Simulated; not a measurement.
# Pd6Yb2B2Mg4O4H4F4, RPBE: a self-consistent calculation at fixed positions

Program: an electronic-structure code (development build), plane waves with its own PAW datasets. The cell is a stack of two films. It was generated, and needn't be a real material.

## Input

Lengths are in Å, energies in eV and positions fractional. Keys for the starting density, mixing and convergence are left out.

```yaml
crystal:
  lattice:
    - [3.474632, 0.134171, -0.116144]
    - [0.164221, 4.392904, -0.070895]
    - [-0.611397, -0.304909, 19.495018]
  atoms:
    - { symbol: Pd, position: [0.126249, 0.634624, 0.176699] }
    - { symbol: Pd, position: [0.111091, 0.580765, 0.404243] }
    - { symbol: Pd, position: [0.174392, 0.077435, 0.056133] }
    - { symbol: Pd, position: [0.147516, 0.107449, 0.288273] }
    - { symbol: Pd, position: [0.677444, 0.102495, 0.175561] }
    - { symbol: Pd, position: [0.688597, 0.079194, 0.407165] }
    - { symbol: Yb, position: [0.675093, 0.606607, 0.05578] }
    - { symbol: Yb, position: [0.644262, 0.604924, 0.287528] }
    - { symbol: B, position: [0.15681, 0.106997, 0.177549] }
    - { symbol: B, position: [0.121778, 0.122423, 0.402198] }
    - { symbol: Mg, position: [0.125345, 0.83, 0.791312] }
    - { symbol: Mg, position: [0.615662, 0.310993, 0.90529] }
    - { symbol: Mg, position: [0.157917, 0.316241, 0.552567] }
    - { symbol: Mg, position: [0.654907, 0.803097, 0.660416] }
    - { symbol: O, position: [0.132698, 0.092387, 0.948175] }
    - { symbol: O, position: [0.653699, 0.601536, 0.743767] }
    - { symbol: O, position: [0.145591, 0.054024, 0.70206] }
    - { symbol: O, position: [0.680145, 0.542153, 0.499438] }
    - { symbol: H, position: [0.136285, 0.213312, 0.68872] }
    - { symbol: H, position: [0.621931, 0.724648, 0.518708] }
    - { symbol: H, position: [0.137274, 0.869911, 0.940777] }
    - { symbol: H, position: [0.610237, 0.391571, 0.769377] }
    - { symbol: F, position: [0.643701, 0.040079, 0.823556] }
    - { symbol: F, position: [0.156453, 0.570389, 0.869539] }
    - { symbol: F, position: [0.62976, 0.054489, 0.583056] }
    - { symbol: F, position: [0.15168, 0.546643, 0.627036] }
kpoints:
  mp_grid: { grid: [5, 4, 1], shift: [0.5, 0.5, 0.0] }
magnetization:
  spin_polarized: false
scf:
  occupations: { method: fermi_dirac, width: 0.0994 }
  lower_state_search: "off"
hamiltonian:
  pseudopotentials: { kind: paw }
  xc: rpbe
basis:
  ecutwfc: 420
```

## Result

- Free energy: -83105.6607 eV per cell, -3196.3716 eV per atom (its zero depends on the PAW datasets)
- Energy extrapolated to zero smearing: -83105.4850 eV per cell
- Valence electrons: 258
- k-points at the start of the run: 10
- Spin: not polarised

Electrons near each atom are the smooth valence density's integral over a sphere (radii in Å: Pd 1.40, Yb 1.40, B 1.15, Mg 1.40, O 0.95, H 0.66, F 0.96). The spheres may overlap, only waves up to 11 Å⁻¹ are summed, and the values aren't ionic charges.

| Atom | Electrons |
|---|---|
| Pd 1 | 17.68 |
| Pd 2 | 17.55 |
| Pd 3 | 17.50 |
| Pd 4 | 17.63 |
| Pd 5 | 18.31 |
| Pd 6 | 18.17 |
| Yb 7 | 22.25 |
| Yb 8 | 22.32 |
| B 9 | 4.38 |
| B 10 | 4.82 |
| Mg 11 | 9.63 |
| Mg 12 | 9.33 |
| Mg 13 | 9.77 |
| Mg 14 | 9.76 |
| O 15 | 5.87 |
| O 16 | 5.85 |
| O 17 | 6.14 |
| O 18 | 5.92 |
| H 19 | 1.84 |
| H 20 | 1.31 |
| H 21 | 1.03 |
| H 22 | 0.80 |
| F 23 | 6.79 |
| F 24 | 6.77 |
| F 25 | 6.78 |
| F 26 | 6.82 |

Long-wave Fourier components of the smooth valence density, as its integral over the cell times exp(-iG·r), in electrons:

| h k l | d, Å | Re | Im |
|---|---|---|---|
| 0 0 1 | 19.458 | 4.91 | -48.4 |
| 0 0 2 | 9.729 | -16.3 | -4.37 |
| 0 0 3 | 6.486 | 8.16 | -12.0 |
| 0 0 4 | 4.864 | -13.0 | -13.3 |
| 0 1 0 | 4.382 | -0.98 | 8.61 |
| 0 1 -1 | 4.301 | 7.84 | -3.72 |
| 0 1 1 | 4.249 | 2.99 | 8.35 |
| 0 1 -2 | 4.038 | -16.9 | -15.9 |
| 0 1 2 | 3.954 | 0.12 | -21.2 |
| 0 0 5 | 3.892 | 9.66 | -24.1 |
| 0 1 -3 | 3.679 | -19.1 | 14.6 |
| 0 1 3 | 3.585 | 19.6 | 0.27 |
| 1 0 0 | 3.462 | 5.13 | 11.2 |
| 1 0 -1 | 3.446 | -10.9 | 1.13 |

This state isn't known to be the ground state.
